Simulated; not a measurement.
# Sn6Sr2CuW, a composed functional: a self-consistent calculation at fixed positions

Program: an electronic-structure code (development build), plane waves with its own PAW datasets. The cell is a known structure type with other elements put in, at an estimated volume. It was generated, and needn't be a real material.

## Input

Lengths are in Å, energies in eV and positions fractional. Keys for the starting density, mixing and convergence are left out.

```yaml
crystal:
  lattice:
    - [0.0, 6.609643, 0.0]
    - [6.609643, 0.0, 0.0]
    - [3.304821, 3.304821, -5.12333]
  atoms:
    - { symbol: Sn, position: [0.2261, 0.2261, 0.5478] }
    - { symbol: Sn, position: [0.7739, 0.7739, 0.4522] }
    - { symbol: Sr, position: [0.75, 0.25, 0.5] }
    - { symbol: Sr, position: [0.25, 0.75, 0.5] }
    - { symbol: Sn, position: [0.2872, 0.207, 0.0] }
    - { symbol: Sn, position: [0.207, 0.7128, 0.0] }
    - { symbol: Sn, position: [0.7128, 0.793, 0.0] }
    - { symbol: Sn, position: [0.793, 0.2872, 0.0] }
    - { symbol: Cu, position: [0.5, 0.5, 0.0] }
    - { symbol: W, position: [0.0, 0.0, 0.0] }
kpoints:
  mp_grid: { grid: [3, 3, 4], shift: [0.0, 0.0, 0.0] }
magnetization:
  spin_polarized: false
scf:
  occupations: { method: methfessel_paxton, width: 0.0122 }
  lower_state_search: "off"
hamiltonian:
  pseudopotentials: { kind: paw }
  xc: { exchange: r2scan, correlation: pbesol }
basis:
  ecutwfc: 500
```

## Result

- Free energy: -60447.4509 eV per cell, -6044.7451 eV per atom (its zero depends on the PAW datasets)
- Energy extrapolated to zero smearing: -60447.4510 eV per cell
- Valence electrons: 137
- k-points at the start of the run: 19
- Spin: not polarised

Electrons near each atom are the smooth valence density's integral over a sphere (radii in Å: Sn 1.40, Sr 1.40, Cu 1.40, W 1.40). The spheres may overlap, only waves up to 11 Å⁻¹ are summed, and the values aren't ionic charges.

| Atom | Electrons |
|---|---|
| Sn 1 | 12.58 |
| Sn 2 | 12.58 |
| Sr 3 | 8.15 |
| Sr 4 | 8.15 |
| Sn 5 | 12.62 |
| Sn 6 | 12.62 |
| Sn 7 | 12.62 |
| Sn 8 | 12.62 |
| Cu 9 | 19.09 |
| W 10 | 13.92 |

Long-wave Fourier components of the smooth valence density, as its integral over the cell times exp(-iG·r), in electrons:

| h k l | d, Å | Re | Im |
|---|---|---|---|
| 0 1 0 | 5.554 | -1.59 | 0.00 |
| 0 1 1 | 5.554 | -1.59 | 0.00 |
| 1 0 0 | 5.554 | -1.59 | 0.00 |
| 1 0 1 | 5.554 | -1.59 | 0.00 |
| 0 0 1 | 5.123 | 37.5 | 0.00 |
| 1 1 1 | 4.674 | 33.1 | 0.00 |
| 1 -1 0 | 4.674 | 33.1 | 0.00 |
| 1 1 0 | 3.453 | 15.2 | 0.00 |
| 1 -1 1 | 3.453 | 15.2 | 0.00 |
| 1 -1 -1 | 3.453 | 15.1 | 0.00 |
| 1 1 2 | 3.453 | 15.2 | 0.00 |
| 0 2 1 | 3.305 | 20.6 | 0.00 |
| 2 0 1 | 3.305 | 20.6 | 0.00 |
| 0 1 2 | 3.034 | -13.5 | 0.00 |

This state isn't known to be the ground state.
